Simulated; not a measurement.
# Si2SmOs2, PBE +U: a self-consistent calculation at fixed positions

Program: an electronic-structure code (development build), plane waves with its own PAW datasets. The cell is a known structure type with other elements put in, at an estimated volume. It was generated, and needn't be a real material.

## Input

Lengths are in Å, energies in eV and positions fractional. Keys for the starting density, mixing and convergence are left out.

```yaml
crystal:
  lattice:
    - [0.0, 4.21842721, 0.0]
    - [4.21842721, 0.0, 0.0]
    - [2.1092131, 2.1092131, -4.93863155]
  atoms:
    - { symbol: Si, position: [0.375, 0.375, 0.25] }
    - { symbol: Si, position: [0.625, 0.625, 0.75] }
    - { symbol: Sm, position: [0.0, 0.0, 0.0], spin: 5.0 }
    - { symbol: Os, position: [0.75, 0.25, 0.5], spin: -2.0 }
    - { symbol: Os, position: [0.25, 0.75, 0.5], spin: 2.0 }
kpoints:
  mp_grid: { grid: [5, 5, 4], shift: [0.5, 0.5, 0.5] }
magnetization:
  spin_polarized: true
scf:
  occupations: { method: fermi_dirac }
hamiltonian:
  pseudopotentials: { kind: paw }
  xc: pbe
  hubbard:
    projectors: all-electron-ortho-atomic
    sites: [{ species: Sm, l: f, u_eff: 3.48 }]
basis:
  ecutwfc: 420
```

## Result

- Free energy: -32287.5158 eV per cell, -6457.5032 eV per atom (its zero depends on the PAW datasets)
- Energy extrapolated to zero smearing: -32287.4415 eV per cell
- Valence electrons: 56
- k-points at the start of the run: 50 (the crystal's symmetry wasn't imposed)
- Spin: collinear
- Total spin moment of the cell: about 5.6 μB

Electrons near each atom are the smooth valence density's integral over a sphere (radii in Å: Si 1.40, Sm 1.40, Os 1.40). The spheres may overlap, only waves up to 11 Å⁻¹ are summed, and the values aren't ionic charges. The spin moments are the program's own, from other spheres that don't overlap.

| Atom | Electrons | Spin moment, μB |
|---|---|---|
| Si 1 | 3.94 | 0.00 |
| Si 2 | 3.94 | 0.00 |
| Sm 3 | 13.73 | 5.48 |
| Os 4 | 15.00 | -0.02 |
| Os 5 | 15.00 | -0.02 |

Eigenvalues of the Hubbard occupation matrices (spin up; spin down):

- Sm 3 4f: 0.01 0.48 0.99 0.99 1.00 1.00 1.00; 0.00 0.00 0.00 0.00 0.00 0.00 0.01

Long-wave Fourier components of the smooth valence density, as its integral over the cell times exp(-iG·r), in electrons:

| h k l | d, Å | Re | Im |
|---|---|---|---|
| 0 0 1 | 4.939 | -13.5 | 0.00 |
| 0 1 0 | 3.879 | 8.09 | 0.00 |
| 1 0 0 | 3.879 | 8.09 | 0.00 |
| 0 1 1 | 3.879 | 8.09 | 0.00 |
| 1 0 1 | 3.879 | 8.08 | 0.00 |
| 1 -1 0 | 2.983 | -7.30 | 0.00 |
| 1 1 1 | 2.983 | -7.30 | 0.00 |
| 0 1 -1 | 2.595 | 8.39 | 0.00 |
| 1 0 -1 | 2.595 | 8.39 | 0.00 |
| 0 1 2 | 2.595 | 8.39 | 0.00 |
| 1 0 2 | 2.595 | 8.39 | 0.00 |
| 1 1 0 | 2.553 | 22.3 | 0.00 |
| 1 -1 1 | 2.553 | 22.3 | 0.00 |
| 1 -1 -1 | 2.553 | 22.3 | 0.00 |

This state isn't known to be the ground state. An open f shell has many self-consistent states, and a run often ends in a higher one.
